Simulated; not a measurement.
# O6Ba2MoCo, PBEsol: a self-consistent calculation at fixed positions

Program: an electronic-structure code (development build), plane waves with its own PAW datasets. The cell is strained, with displaced atoms. It was generated, and needn't be a real material.

## Input

Lengths are in Å, energies in eV and positions fractional. Keys for the starting density, mixing and convergence are left out.

```yaml
crystal:
  lattice:
    - [0.002027, 4.088556, 4.090567]
    - [4.082104, -0.000269, 4.092864]
    - [4.079117, 4.087865, 0.002718]
  atoms:
    - { symbol: O, position: [0.727061, 0.262921, 0.283319] }
    - { symbol: O, position: [0.233784, 0.759531, 0.277253] }
    - { symbol: O, position: [0.254818, 0.738081, 0.731442] }
    - { symbol: O, position: [0.731577, 0.231792, 0.762781] }
    - { symbol: O, position: [0.304059, 0.215225, 0.73661] }
    - { symbol: O, position: [0.723015, 0.716913, 0.284972] }
    - { symbol: Ba, position: [0.288941, 0.208929, 0.275761] }
    - { symbol: Ba, position: [0.753834, 0.750734, 0.724822] }
    - { symbol: Mo, position: [0.492295, 0.504908, 0.507988] }
    - { symbol: Co, position: [0.979717, 0.022271, 0.977997] }
kpoints:
  mp_grid: { grid: [4, 4, 4], shift: [0.0, 0.5, 0.5] }
magnetization:
  spin_polarized: false
scf:
  occupations: { method: fermi_dirac }
  lower_state_search: "off"
hamiltonian:
  pseudopotentials: { kind: paw }
  xc: pbesol
basis:
  ecutwfc: 420
```

## Result

- Free energy: -25086.4315 eV per cell, -2508.6432 eV per atom (its zero depends on the PAW datasets)
- Energy extrapolated to zero smearing: -25086.3424 eV per cell
- Valence electrons: 87
- k-points at the start of the run: 32
- Spin: not polarised

Electrons near each atom are the smooth valence density's integral over a sphere (radii in Å: O 0.95, Ba 1.40, Mo 1.40, Co 1.39). The spheres may overlap, only waves up to 11 Å⁻¹ are summed, and the values aren't ionic charges.

| Atom | Electrons |
|---|---|
| O 1 | 5.66 |
| O 2 | 5.61 |
| O 3 | 5.69 |
| O 4 | 5.66 |
| O 5 | 5.65 |
| O 6 | 5.72 |
| Ba 7 | 7.41 |
| Ba 8 | 7.40 |
| Mo 9 | 13.83 |
| Co 10 | 16.52 |

Long-wave Fourier components of the smooth valence density, as its integral over the cell times exp(-iG·r), in electrons:

| h k l | d, Å | Re | Im |
|---|---|---|---|
| 0 1 0 | 4.720 | 5.91 | -1.54 |
| 1 1 1 | 4.720 | 1.66 | 2.00 |
| 1 0 0 | 4.717 | -0.93 | 1.68 |
| 0 0 1 | 4.716 | -1.72 | 2.81 |
| 1 1 0 | 4.090 | 23.6 | 0.74 |
| 1 0 1 | 4.088 | 23.1 | 3.83 |
| 0 1 1 | 4.080 | 23.4 | -1.18 |
| 2 1 1 | 2.892 | 17.1 | 2.03 |
| 0 1 -1 | 2.892 | 16.8 | -5.85 |
| 1 2 1 | 2.890 | 17.4 | -1.97 |
| 1 -1 0 | 2.888 | 15.7 | -1.49 |
| 1 1 2 | 2.888 | 17.0 | 3.81 |
| 1 0 -1 | 2.887 | 17.8 | 1.02 |
| 2 2 1 | 2.467 | 4.36 | 1.59 |

This state isn't known to be the ground state.
